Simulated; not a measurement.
# Yb2La2Se6, PBEsol +U: a self-consistent calculation at fixed positions

Program: an electronic-structure code (development build), plane waves with its own PAW datasets. The cell is a known structure type with other elements put in, at an estimated volume. It was generated, and needn't be a real material.

## Input

Lengths are in Å, energies in eV and positions fractional. Keys for the starting density, mixing and convergence are left out.

```yaml
crystal:
  lattice:
    - [4.093933, 0.0, 0.0]
    - [2.046966, -6.647019, 0.0]
    - [0.0, 0.0, -10.058291]
  atoms:
    - { symbol: Yb, position: [0.0, 0.0, 0.0] }
    - { symbol: Yb, position: [0.0, 0.0, 0.5] }
    - { symbol: La, position: [0.74821, 0.50358, 0.75] }
    - { symbol: La, position: [0.25179, 0.49642, 0.25] }
    - { symbol: Se, position: [0.08601, 0.82798, 0.75] }
    - { symbol: Se, position: [0.91399, 0.17202, 0.25] }
    - { symbol: Se, position: [0.35619, 0.28762, 0.93755] }
    - { symbol: Se, position: [0.64381, 0.71238, 0.43755] }
    - { symbol: Se, position: [0.64381, 0.71238, 0.06245] }
    - { symbol: Se, position: [0.35619, 0.28762, 0.56245] }
kpoints:
  mp_grid: { grid: [5, 3, 2], shift: [0.0, 0.0, 0.0] }
magnetization:
  spin_polarized: false
scf:
  occupations: { method: fermi_dirac, width: 0.1118 }
hamiltonian:
  pseudopotentials: { kind: paw }
  xc: pbesol
  hubbard:
    projectors: all-electron-ortho-atomic
    sites: [{ species: La, l: f, u_eff: 3.62 }]
basis:
  ecutwfc: 420
```

## Result

- Free energy: -72238.2968 eV per cell, -7223.8297 eV per atom (its zero depends on the PAW datasets)
- Energy extrapolated to zero smearing: -72238.0507 eV per cell
- Valence electrons: 166
- k-points at the start of the run: 16
- Spin: not polarised

Electrons near each atom are the smooth valence density's integral over a sphere (radii in Å: Yb 1.40, La 1.40, Se 1.40). The spheres may overlap, only waves up to 11 Å⁻¹ are summed, and the values aren't ionic charges.

| Atom | Electrons |
|---|---|
| Yb 1 | 21.99 |
| Yb 2 | 21.99 |
| La 3 | 8.12 |
| La 4 | 8.12 |
| Se 5 | 15.13 |
| Se 6 | 15.13 |
| Se 7 | 15.03 |
| Se 8 | 15.03 |
| Se 9 | 15.03 |
| Se 10 | 15.03 |

Eigenvalues of the Hubbard occupation matrices (for one spin):

- La 3 4f: 0.00 0.01 0.01 0.01 0.01 0.01 0.01
- La 4 4f: 0.00 0.01 0.01 0.01 0.01 0.01 0.01

Long-wave Fourier components of the smooth valence density, as its integral over the cell times exp(-iG·r), in electrons:

| h k l | d, Å | Re | Im |
|---|---|---|---|
| 0 1 0 | 6.647 | 26.5 | 0.00 |
| 0 1 1 | 5.545 | -4.34 | 0.00 |
| 0 1 -1 | 5.545 | 4.34 | 0.00 |
| 0 0 2 | 5.029 | 37.7 | 0.00 |
| 0 1 2 | 4.011 | 28.9 | 0.00 |
| 0 1 -2 | 4.011 | 28.9 | 0.00 |
| 1 0 0 | 3.913 | 27.5 | 0.00 |
| 1 1 0 | 3.913 | 27.5 | 0.00 |
| 1 0 1 | 3.646 | 16.9 | 0.00 |
| 1 0 -1 | 3.646 | -16.9 | 0.00 |
| 1 1 1 | 3.646 | -16.9 | 0.00 |
| 1 1 -1 | 3.646 | 16.9 | 0.00 |
| 0 2 0 | 3.324 | -10.4 | 0.00 |
| 0 2 1 | 3.156 | -26.2 | 0.00 |

This state isn't known to be the ground state.
